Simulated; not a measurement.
# Cl7Ba4, PBEsol: a self-consistent calculation at fixed positions

Program: an electronic-structure code (development build), plane waves with its own PAW datasets. The cell is a crystal's, with a point defect. It was generated, and needn't be a real material.

## Input

Lengths are in Å, energies in eV and positions fractional. Keys for the starting density, mixing and convergence are left out.

```yaml
crystal:
  lattice:
    - [7.847961, -0.023616, -0.232846]
    - [-0.014205, 4.642445, 0.072444]
    - [-0.278912, 0.144261, 9.771823]
  atoms:
    - { symbol: Cl, position: [0.168093, 0.271733, 0.42119] }
    - { symbol: Cl, position: [0.375714, 0.756023, 0.905523] }
    - { symbol: Cl, position: [0.862755, 0.777154, 0.589781] }
    - { symbol: Ba, position: [0.237603, 0.21279, 0.119646] }
    - { symbol: Ba, position: [0.181859, 0.754602, 0.602803] }
    - { symbol: Ba, position: [0.763847, 0.330353, 0.38496] }
    - { symbol: Ba, position: [0.73704, 0.716149, 0.872896] }
    - { symbol: Cl, position: [0.043158, 0.240154, 0.851609] }
    - { symbol: Cl, position: [0.456591, 0.722874, 0.330491] }
    - { symbol: Cl, position: [0.553306, 0.243019, 0.624197] }
    - { symbol: Cl, position: [0.93803, 0.744643, 0.138305] }
kpoints:
  mp_grid: { grid: [3, 4, 2], shift: [0.5, 0.5, 0.0] }
magnetization:
  spin_polarized: false
scf:
  occupations: { method: fermi_dirac }
  lower_state_search: "off"
hamiltonian:
  pseudopotentials: { kind: paw }
  xc: pbesol
basis:
  ecutwfc: 420
```

## Result

- Free energy: -30900.8089 eV per cell, -2809.1644 eV per atom (its zero depends on the PAW datasets)
- Energy extrapolated to zero smearing: -30900.7647 eV per cell
- Valence electrons: 89
- k-points at the start of the run: 12
- Spin: not polarised

Electrons near each atom are the smooth valence density's integral over a sphere (radii in Å: Cl 1.28, Ba 1.40). The spheres may overlap, only waves up to 11 Å⁻¹ are summed, and the values aren't ionic charges.

| Atom | Electrons |
|---|---|
| Cl 1 | 6.26 |
| Cl 2 | 6.21 |
| Cl 3 | 6.35 |
| Ba 4 | 7.32 |
| Ba 5 | 7.45 |
| Ba 6 | 7.34 |
| Ba 7 | 7.35 |
| Cl 8 | 6.20 |
| Cl 9 | 6.18 |
| Cl 10 | 6.19 |
| Cl 11 | 6.20 |

Long-wave Fourier components of the smooth valence density, as the integral over the cell of the density times exp(-iG·r), in electrons:

| h k l | d, Å | Re | Im |
|---|---|---|---|
| 0 0 1 | 9.756 | -6.61 | 3.04 |
| 1 0 0 | 7.838 | 6.55 | -3.39 |
| 1 0 -1 | 6.291 | 5.31 | -3.61 |
| 1 0 1 | 5.944 | -2.03 | -2.80 |
| 0 0 2 | 4.878 | 4.92 | 3.89 |
| 0 1 0 | 4.641 | -2.77 | 5.92 |
| 1 0 -2 | 4.254 | 7.20 | 3.63 |
| 0 1 1 | 4.241 | -3.61 | 7.17 |
| 0 1 -1 | 4.143 | 8.15 | 2.43 |
| 1 0 2 | 4.038 | -1.76 | -8.20 |
| 1 -1 0 | 4.002 | 6.17 | -1.78 |
| 1 1 0 | 3.985 | -4.50 | -5.64 |
| 2 0 0 | 3.919 | -5.95 | 1.15 |
| 1 -1 -1 | 3.777 | 6.63 | 6.85 |

This state isn't known to be the ground state.
